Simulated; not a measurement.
# SrSe, a composed functional: a self-consistent calculation at fixed positions

Program: an electronic-structure code (development build), plane waves with its own PAW datasets. The cell is a known structure type with other elements put in, then strained and with its atoms displaced. It was generated, and needn't be a real material.

## Input

Lengths are in Å, energies in eV and positions fractional. Keys for the starting density, mixing and convergence are left out.

```yaml
crystal:
  lattice:
    - [0.020118, 3.049585, 3.025565]
    - [3.078777, -0.006038, 3.051721]
    - [3.090039, 3.087002, -0.017299]
  atoms:
    - { symbol: Sr, position: [0.992087, 0.024268, 0.031254] }
    - { symbol: Se, position: [0.535243, 0.541381, 0.468726] }
kpoints:
  mp_grid: { grid: [5, 5, 5], shift: [0.0, 0.0, 0.0] }
magnetization:
  spin_polarized: false
scf:
  occupations: { method: fermi_dirac, width: 0.1388 }
  lower_state_search: "off"
hamiltonian:
  pseudopotentials: { kind: paw }
  xc: { exchange: rpbe, correlation: vwn5 }
basis:
  ecutwfc: 420
```

## Result

- Free energy: -9112.2613 eV per cell, -4556.1306 eV per atom (its zero depends on the PAW datasets)
- Energy extrapolated to zero smearing: -9112.2613 eV per cell
- Valence electrons: 26
- k-points at the start of the run: 63
- Spin: not polarised

Electrons near each atom are the smooth valence density's integral over a sphere (radii in Å: Sr 1.40, Se 1.40). The spheres may overlap, only waves up to 11 Å⁻¹ are summed, and the values aren't ionic charges.

| Atom | Electrons |
|---|---|
| Sr 1 | 8.08 |
| Se 2 | 15.25 |

Long-wave Fourier components of the smooth valence density, as the integral over the cell of the density times exp(-iG·r), in electrons:

| h k l | d, Å | Re | Im |
|---|---|---|---|
| 0 0 1 | 3.564 | -6.52 | -3.49 |
| 0 1 0 | 3.546 | -6.29 | 2.29 |
| 1 1 1 | 3.537 | -6.39 | 1.79 |
| 1 0 0 | 3.506 | -6.33 | 2.94 |
| 0 1 1 | 3.074 | 15.7 | -2.34 |
| 1 0 1 | 3.071 | 16.0 | -0.97 |
| 1 1 0 | 3.047 | 14.6 | -5.67 |
| 1 1 2 | 2.184 | 10.9 | -2.09 |
| 0 1 -1 | 2.179 | 10.4 | -3.59 |
| 1 2 1 | 2.167 | 9.67 | -5.56 |
| 1 -1 0 | 2.162 | 11.1 | 0.88 |
| 1 0 -1 | 2.161 | 10.3 | -2.72 |
| 2 1 1 | 2.148 | 9.92 | -4.71 |
| 1 0 2 | 1.863 | -5.21 | -1.88 |

This state isn't known to be the ground state.
